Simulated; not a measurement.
# Sr2, r2SCAN: a self-consistent calculation at fixed positions

Program: an electronic-structure code (development build), plane waves with its own PAW datasets. The system is an isolated atom, molecule or cluster in a periodic box.

## Input

Lengths are in Å, energies in eV and positions fractional. Keys for the starting density, mixing and convergence are left out.

```yaml
crystal:
  lattice:
    - [8.969444, 0.0, 0.0]
    - [0.0, 13.624371, 0.0]
    - [0.0, 0.0, 8.641968]
  atoms:
    - { symbol: Sr, position: [0.632206, 0.627438, 0.94039] }
    - { symbol: Sr, position: [0.629447, 0.964877, 0.934355] }
kpoints:
  mp_grid: { grid: [1, 1, 1], shift: [0.0, 0.0, 0.0] }
magnetization:
  spin_polarized: false
scf:
  occupations: { method: fermi_dirac, width: 0.0564 }
  lower_state_search: "off"
hamiltonian:
  pseudopotentials: { kind: paw }
  xc: r2scan
basis:
  ecutwfc: 500
```

## Result

- Free energy: -7107.0899 eV per cell, -3553.5450 eV per atom (its zero depends on the PAW datasets)
- Energy extrapolated to zero smearing: -7107.0899 eV per cell
- Valence electrons: 20
- k-points at the start of the run: 1
- Spin: not polarised

Electrons near each atom are the smooth valence density's integral over a sphere (radii in Å: Sr 1.40). The spheres may overlap, only waves up to 11 Å⁻¹ are summed, and the values aren't ionic charges.

| Atom | Electrons |
|---|---|
| Sr 1 | 7.86 |
| Sr 2 | 7.86 |

Long-wave Fourier components of the smooth valence density, as its integral over the cell times exp(-iG·r), in electrons:

| h k l | d, Å | Re | Im |
|---|---|---|---|
| 0 1 0 | 13.624 | 2.63 | 8.82 |
| 1 0 0 | 8.969 | -11.9 | 12.8 |
| 0 0 1 | 8.642 | 15.9 | 6.60 |
| 1 1 0 | 7.492 | -7.41 | -3.66 |
| 1 -1 0 | 7.492 | 4.07 | 6.90 |
| 0 1 1 | 7.298 | -0.86 | 8.28 |
| 0 1 -1 | 7.298 | 4.92 | 6.04 |
| 0 2 0 | 6.812 | 6.97 | -4.57 |
| 1 0 1 | 6.223 | -14.0 | 6.40 |
| 1 0 -1 | 6.223 | -5.36 | 14.4 |
| 1 1 1 | 5.661 | -5.02 | -5.74 |
| 1 1 -1 | 5.661 | -7.13 | -0.47 |
| 1 -1 1 | 5.661 | 0.95 | 6.85 |
| 1 -1 -1 | 5.661 | 5.91 | 4.45 |

This state isn't known to be the ground state.
